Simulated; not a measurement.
# Rb3SBr, r2SCAN: a self-consistent calculation at fixed positions

Program: an electronic-structure code (development build), plane waves with its own PAW datasets. The cell is a known structure type with other elements put in, then strained and with its atoms displaced. It was generated, and needn't be a real material.

## Input

Lengths are in Å, energies in eV and positions fractional. Keys for the starting density, mixing and convergence are left out.

```yaml
crystal:
  lattice:
    - [5.432539, 0.011897, 0.05672]
    - [0.011897, 5.367099, 0.003948]
    - [0.05672, 0.003948, 5.492072]
  atoms:
    - { symbol: Rb, position: [0.512636, 0.990948, 0.479741] }
    - { symbol: Rb, position: [0.999717, 0.547404, 0.494163] }
    - { symbol: Rb, position: [0.533611, 0.485345, 0.041453] }
    - { symbol: S, position: [0.521611, 0.492824, 0.486102] }
    - { symbol: Br, position: [0.004599, 0.994203, 0.985201] }
kpoints:
  mp_grid: { grid: [4, 4, 4], shift: [0.5, 0.0, 0.5] }
magnetization:
  spin_polarized: false
scf:
  occupations: { method: fermi_dirac }
  lower_state_search: "off"
hamiltonian:
  pseudopotentials: { kind: paw }
  xc: r2scan
basis:
  ecutwfc: 500
```

## Result

- Free energy: -13536.3297 eV per cell, -2707.2659 eV per atom (its zero depends on the PAW datasets)
- Energy extrapolated to zero smearing: -13536.3297 eV per cell
- Valence electrons: 40
- k-points at the start of the run: 32
- Spin: not polarised

Electrons near each atom are the smooth valence density's integral over a sphere (radii in Å: Rb 1.40, S 1.32, Br 1.40). The spheres may overlap, only waves up to 11 Å⁻¹ are summed, and the values aren't ionic charges.

| Atom | Electrons |
|---|---|
| Rb 1 | 7.61 |
| Rb 2 | 7.60 |
| Rb 3 | 7.65 |
| S 4 | 5.74 |
| Br 5 | 6.08 |

Long-wave Fourier components of the smooth valence density, as its integral over the cell times exp(-iG·r), in electrons:

| h k l | d, Å | Re | Im |
|---|---|---|---|
| 0 0 1 | 5.491 | -6.65 | -2.76 |
| 1 0 0 | 5.432 | -6.26 | 2.51 |
| 0 1 0 | 5.367 | -6.14 | 1.71 |
| 1 0 1 | 3.902 | 3.48 | 2.61 |
| 0 1 1 | 3.841 | 2.73 | -0.47 |
| 0 1 -1 | 3.836 | 2.84 | -3.64 |
| 1 1 0 | 3.826 | 3.01 | 0.75 |
| 1 0 -1 | 3.822 | 2.56 | -2.52 |
| 1 -1 0 | 3.809 | 2.77 | -3.46 |
| 1 1 1 | 3.163 | 13.1 | -2.00 |
| 1 -1 1 | 3.150 | 12.6 | -0.56 |
| 1 1 -1 | 3.116 | 13.0 | -1.26 |
| 1 -1 -1 | 3.110 | 13.1 | 0.07 |
| 0 0 2 | 2.746 | 15.1 | 0.36 |

This state isn't known to be the ground state.
